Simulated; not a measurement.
# Ni3Si6Yb2, PBE: a self-consistent calculation at fixed positions

Program: an electronic-structure code (development build), plane waves with its own PAW datasets. The cell is a known structure type with other elements put in, then strained and with its atoms displaced. It was generated, and needn't be a real material.

## Input

Lengths are in Å, energies in eV and positions fractional. Keys for the starting density, mixing and convergence are left out.

```yaml
crystal:
  lattice:
    - [4.505352, 4.974939, 0.001396]
    - [4.41051, -4.890867, 0.001319]
    - [-0.001226, -3.1e-05, -3.908429]
  atoms:
    - { symbol: Ni, position: [0.237375, 0.237318, 0.997376] }
    - { symbol: Ni, position: [0.768679, 0.764177, 0.992722] }
    - { symbol: Si, position: [0.395388, 0.077452, 0.496685] }
    - { symbol: Si, position: [0.615663, 0.926377, 0.498411] }
    - { symbol: Si, position: [0.082668, 0.389411, 0.500418] }
    - { symbol: Si, position: [0.925188, 0.604843, 0.50244] }
    - { symbol: Si, position: [0.378339, 0.3789, 0.505954] }
    - { symbol: Si, position: [0.623083, 0.618229, 0.499085] }
    - { symbol: Yb, position: [0.271062, 0.726001, 0.00205] }
    - { symbol: Yb, position: [0.723673, 0.271935, 0.996731] }
    - { symbol: Ni, position: [0.995928, 0.996929, 0.507434] }
kpoints:
  mp_grid: { grid: [3, 3, 5], shift: [0.0, 0.0, 0.5] }
magnetization:
  spin_polarized: false
scf:
  occupations: { method: fermi_dirac }
  lower_state_search: "off"
hamiltonian:
  pseudopotentials: { kind: paw }
  xc: pbe
basis:
  ecutwfc: 420
```

## Result

- Free energy: -48921.4807 eV per cell, -4447.4073 eV per atom (its zero depends on the PAW datasets)
- Energy extrapolated to zero smearing: -48921.3758 eV per cell
- Valence electrons: 126
- k-points at the start of the run: 23
- Spin: not polarised

Electrons near each atom are the smooth valence density's integral over a sphere (radii in Å: Ni 1.38, Si 1.40, Yb 1.40). The spheres may overlap, only waves up to 11 Å⁻¹ are summed, and the values aren't ionic charges.

| Atom | Electrons |
|---|---|
| Ni 1 | 17.88 |
| Ni 2 | 17.86 |
| Si 3 | 4.32 |
| Si 4 | 4.32 |
| Si 5 | 4.36 |
| Si 6 | 4.32 |
| Si 7 | 4.54 |
| Si 8 | 4.42 |
| Yb 9 | 22.04 |
| Yb 10 | 22.05 |
| Ni 11 | 17.41 |

Long-wave Fourier components of the smooth valence density, as its integral over the cell times exp(-iG·r), in electrons:

| h k l | d, Å | Re | Im |
|---|---|---|---|
| 1 0 0 | 6.678 | 9.99 | 0.32 |
| 0 1 0 | 6.552 | 9.65 | 0.07 |
| 1 -1 0 | 4.932 | 10.4 | -0.69 |
| 1 1 0 | 4.457 | 15.4 | 2.61 |
| 0 0 1 | 3.908 | 41.0 | 1.84 |
| 1 0 -1 | 3.374 | -13.9 | -1.31 |
| 1 0 1 | 3.372 | -15.8 | 0.22 |
| 0 1 -1 | 3.357 | -15.2 | -0.86 |
| 0 1 1 | 3.356 | -14.9 | 0.40 |
| 2 0 0 | 3.339 | -44.7 | 0.57 |
| 0 2 0 | 3.276 | -44.3 | 0.37 |
| 2 -1 0 | 3.104 | 29.1 | 0.78 |
| 1 -2 0 | 3.066 | 27.5 | -0.06 |
| 1 -1 -1 | 3.063 | -18.6 | -2.27 |

This state isn't known to be the ground state.
